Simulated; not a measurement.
# Mg4Se2Si2, r2SCAN: a self-consistent calculation at fixed positions

Program: an electronic-structure code (development build), plane waves with its own PAW datasets. The cell is a known structure type with other elements put in, at an estimated volume. It was generated, and needn't be a real material.

## Input

Lengths are in Å, energies in eV and positions fractional. Keys for the starting density, mixing and convergence are left out.

```yaml
crystal:
  lattice:
    - [2.266869, 3.92633, 0.0]
    - [-2.266869, 3.92633, 0.0]
    - [0.0, 0.0, 9.103711]
  atoms:
    - { symbol: Mg, position: [0.33333, 0.33334, 0.5782] }
    - { symbol: Mg, position: [0.66666, 0.66667, 0.0782] }
    - { symbol: Mg, position: [0.33333, 0.33334, 0.9218] }
    - { symbol: Mg, position: [0.66667, 0.66667, 0.4218] }
    - { symbol: Se, position: [0.33333, 0.33334, 0.25] }
    - { symbol: Se, position: [0.66666, 0.66667, 0.75] }
    - { symbol: Si, position: [0.0, 0.0, 0.25] }
    - { symbol: Si, position: [0.0, 0.0, 0.75] }
kpoints:
  mp_grid: { grid: [5, 5, 2], shift: [0.0, 0.0, 0.5] }
magnetization:
  spin_polarized: false
scf:
  occupations: { method: fermi_dirac }
  lower_state_search: "off"
hamiltonian:
  pseudopotentials: { kind: paw }
  xc: r2scan
basis:
  ecutwfc: 500
```

## Result

- Free energy: -19937.0997 eV per cell, -2492.1375 eV per atom (its zero depends on the PAW datasets)
- Energy extrapolated to zero smearing: -19937.0406 eV per cell
- Valence electrons: 80
- k-points at the start of the run: 5
- Spin: not polarised

Electrons near each atom are the smooth valence density's integral over a sphere (radii in Å: Mg 1.40, Se 1.40, Si 1.40). The spheres may overlap, only waves up to 11 Å⁻¹ are summed, and the values aren't ionic charges.

| Atom | Electrons |
|---|---|
| Mg 1 | 8.86 |
| Mg 2 | 8.86 |
| Mg 3 | 8.86 |
| Mg 4 | 8.86 |
| Se 5 | 15.06 |
| Se 6 | 15.06 |
| Si 7 | 3.12 |
| Si 8 | 3.12 |

Long-wave Fourier components of the smooth valence density, as its integral over the cell times exp(-iG·r), in electrons:

| h k l | d, Å | Re | Im |
|---|---|---|---|
| 0 0 2 | 4.552 | -12.7 | 0.00 |
| 0 1 0 | 3.926 | -24.3 | 0.00 |
| 1 0 0 | 3.926 | -24.3 | 0.00 |
| 1 1 0 | 3.926 | -24.3 | 0.00 |
| 0 1 1 | 3.605 | -8.44 | 0.00 |
| 0 1 -1 | 3.605 | 8.44 | 0.00 |
| 1 0 1 | 3.605 | -8.44 | 0.00 |
| 1 0 -1 | 3.605 | 8.44 | 0.00 |
| 1 1 1 | 3.605 | 8.44 | 0.00 |
| 1 1 -1 | 3.605 | -8.44 | 0.00 |
| 0 1 2 | 2.973 | 1.14 | 0.00 |
| 0 1 -2 | 2.973 | 1.14 | 0.00 |
| 1 0 2 | 2.973 | 1.14 | 0.00 |
| 1 0 -2 | 2.973 | 1.14 | 0.00 |

This state isn't known to be the ground state.
